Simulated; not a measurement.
# Mo2O6La2, r2SCAN: a self-consistent calculation at fixed positions

Program: an electronic-structure code (development build), plane waves with its own PAW datasets. The cell is a known structure type with other elements put in, then strained and with its atoms displaced. It was generated, and needn't be a real material.

## Input

Lengths are in Å, energies in eV and positions fractional. Keys for the starting density, mixing and convergence are left out.

```yaml
crystal:
  lattice:
    - [2.805256, 1.619618, 4.552879]
    - [-2.790364, 1.707794, 4.512004]
    - [0.083809, -3.245504, 4.503061]
  atoms:
    - { symbol: Mo, position: [0.992951, 0.001942, 0.010055] }
    - { symbol: Mo, position: [0.510607, 0.5086, 0.477602] }
    - { symbol: O, position: [0.736585, 0.759511, 0.250959] }
    - { symbol: O, position: [0.256192, 0.732712, 0.771228] }
    - { symbol: O, position: [0.76663, 0.264144, 0.703535] }
    - { symbol: O, position: [0.261407, 0.233374, 0.760662] }
    - { symbol: O, position: [0.770793, 0.241885, 0.238105] }
    - { symbol: O, position: [0.250222, 0.757175, 0.2428] }
    - { symbol: La, position: [0.256636, 0.227352, 0.245963] }
    - { symbol: La, position: [0.75278, 0.761873, 0.738567] }
kpoints:
  mp_grid: { grid: [4, 4, 4], shift: [0.5, 0.0, 0.5] }
magnetization:
  spin_polarized: false
scf:
  occupations: { method: cold, width: 0.0163 }
  lower_state_search: "off"
hamiltonian:
  pseudopotentials: { kind: paw }
  xc: r2scan
basis:
  ecutwfc: 500
```

## Result

- Free energy: -25885.5881 eV per cell, -2588.5588 eV per atom (its zero depends on the PAW datasets)
- Energy extrapolated to zero smearing: -25885.5881 eV per cell
- Valence electrons: 86
- k-points at the start of the run: 32
- Spin: not polarised

Electrons near each atom are the smooth valence density's integral over a sphere (radii in Å: Mo 1.40, O 0.95, La 1.40). The spheres may overlap, only waves up to 11 Å⁻¹ are summed, and the values aren't ionic charges.

| Atom | Electrons |
|---|---|
| Mo 1 | 13.77 |
| Mo 2 | 13.65 |
| O 3 | 5.85 |
| O 4 | 5.80 |
| O 5 | 5.80 |
| O 6 | 5.78 |
| O 7 | 5.90 |
| O 8 | 5.83 |
| La 9 | 8.16 |
| La 10 | 8.15 |

Long-wave Fourier components of the smooth valence density, as its integral over the cell times exp(-iG·r), in electrons:

| h k l | d, Å | Re | Im |
|---|---|---|---|
| 0 1 0 | 4.620 | 1.84 | 0.49 |
| 0 0 1 | 4.596 | -0.09 | -2.38 |
| 1 0 0 | 4.548 | 0.04 | 1.05 |
| 1 1 1 | 4.522 | -1.50 | -0.60 |
| 1 1 0 | 3.999 | 17.8 | -2.49 |
| 1 0 1 | 3.999 | 17.9 | -2.35 |
| 0 1 1 | 3.881 | 17.8 | -0.47 |
| 0 1 -1 | 2.863 | 13.4 | 1.31 |
| 1 -1 0 | 2.797 | 12.7 | 1.04 |
| 2 1 1 | 2.794 | 12.6 | -1.03 |
| 1 0 -1 | 2.786 | 12.2 | -3.02 |
| 1 2 1 | 2.785 | 12.5 | -0.62 |
| 1 1 2 | 2.774 | 12.7 | -0.49 |
| 1 -1 1 | 2.426 | 0.77 | -0.65 |

This state isn't known to be the ground state.
